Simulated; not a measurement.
# C2FeH4Cl2, BLYP: a self-consistent calculation at fixed positions

Program: an electronic-structure code (development build), plane waves with its own PAW datasets. The cell is a known structure type with other elements put in, at an estimated volume. It was generated, and needn't be a real material.

## Input

Lengths are in Å, energies in eV and positions fractional. Keys for the starting density, mixing and convergence are left out.

```yaml
crystal:
  lattice:
    - [3.66075096, 4.24142184, 0.0]
    - [3.66075096, -4.24142184, 0.0]
    - [0.51852367, 0.0, -3.5983319]
  atoms:
    - { symbol: C, position: [0.2419, 0.7581, 0.0] }
    - { symbol: C, position: [0.7581, 0.2419, 0.0] }
    - { symbol: Fe, position: [0.0, 0.0, 0.0], spin: 4.0 }
    - { symbol: H, position: [0.3866, 0.7704, 0.8558] }
    - { symbol: H, position: [0.2296, 0.6134, 0.1442] }
    - { symbol: H, position: [0.6134, 0.2296, 0.1442] }
    - { symbol: H, position: [0.7704, 0.3866, 0.8558] }
    - { symbol: Cl, position: [0.2381, 0.2381, 0.4396] }
    - { symbol: Cl, position: [0.7619, 0.7619, 0.5604] }
kpoints:
  mp_grid: { grid: [3, 3, 5], shift: [0.0, 0.0, 0.5] }
magnetization:
  spin_polarized: true
scf:
  occupations: { method: gaussian, width: 0.0197 }
hamiltonian:
  pseudopotentials: { kind: paw }
  xc: blyp
basis:
  ecutwfc: 420
```

## Result

- Free energy: -7218.5848 eV per cell, -802.0650 eV per atom (its zero depends on the PAW datasets)
- Energy extrapolated to zero smearing: -7218.5848 eV per cell
- Valence electrons: 42
- k-points at the start of the run: 16
- Spin: collinear
- Total spin moment of the cell: about 2.0 μB

Electrons near each atom are the smooth valence density's integral over a sphere (radii in Å: C 1.06, Fe 1.40, H 0.66, Cl 1.28). The spheres may overlap, only waves up to 11 Å⁻¹ are summed, and the values aren't ionic charges. The spin moments are the program's own, from other spheres that don't overlap.

| Atom | Electrons | Spin moment, μB |
|---|---|---|
| C 1 | 4.33 | -0.07 |
| C 2 | 4.33 | -0.07 |
| Fe 3 | 15.44 | 2.65 |
| H 4 | 1.15 | 0.00 |
| H 5 | 1.15 | 0.00 |
| H 6 | 1.15 | 0.00 |
| H 7 | 1.15 | 0.00 |
| Cl 8 | 6.19 | 0.06 |
| Cl 9 | 6.19 | 0.06 |

Long-wave Fourier components of the smooth valence density, as its integral over the cell times exp(-iG·r), in electrons:

| h k l | d, Å | Re | Im |
|---|---|---|---|
| 0 1 0 | 5.510 | 14.3 | 0.00 |
| 1 0 0 | 5.510 | 14.3 | 0.00 |
| 1 -1 0 | 4.241 | 14.6 | 0.00 |
| 1 1 0 | 3.623 | 10.9 | 0.00 |
| 0 0 1 | 3.598 | 11.6 | 0.00 |
| 0 1 1 | 3.175 | 7.72 | 0.00 |
| 1 0 1 | 3.175 | 7.72 | 0.00 |
| 0 1 -1 | 2.873 | 13.1 | 0.00 |
| 1 0 -1 | 2.873 | 13.1 | 0.00 |
| 1 1 1 | 2.757 | 23.2 | 0.00 |
| 0 2 0 | 2.755 | -0.62 | 0.00 |
| 2 0 0 | 2.755 | -0.62 | 0.00 |
| 1 -1 1 | 2.744 | -0.38 | 0.00 |
| 1 -1 -1 | 2.744 | -0.38 | 0.00 |

This state isn't known to be the ground state.
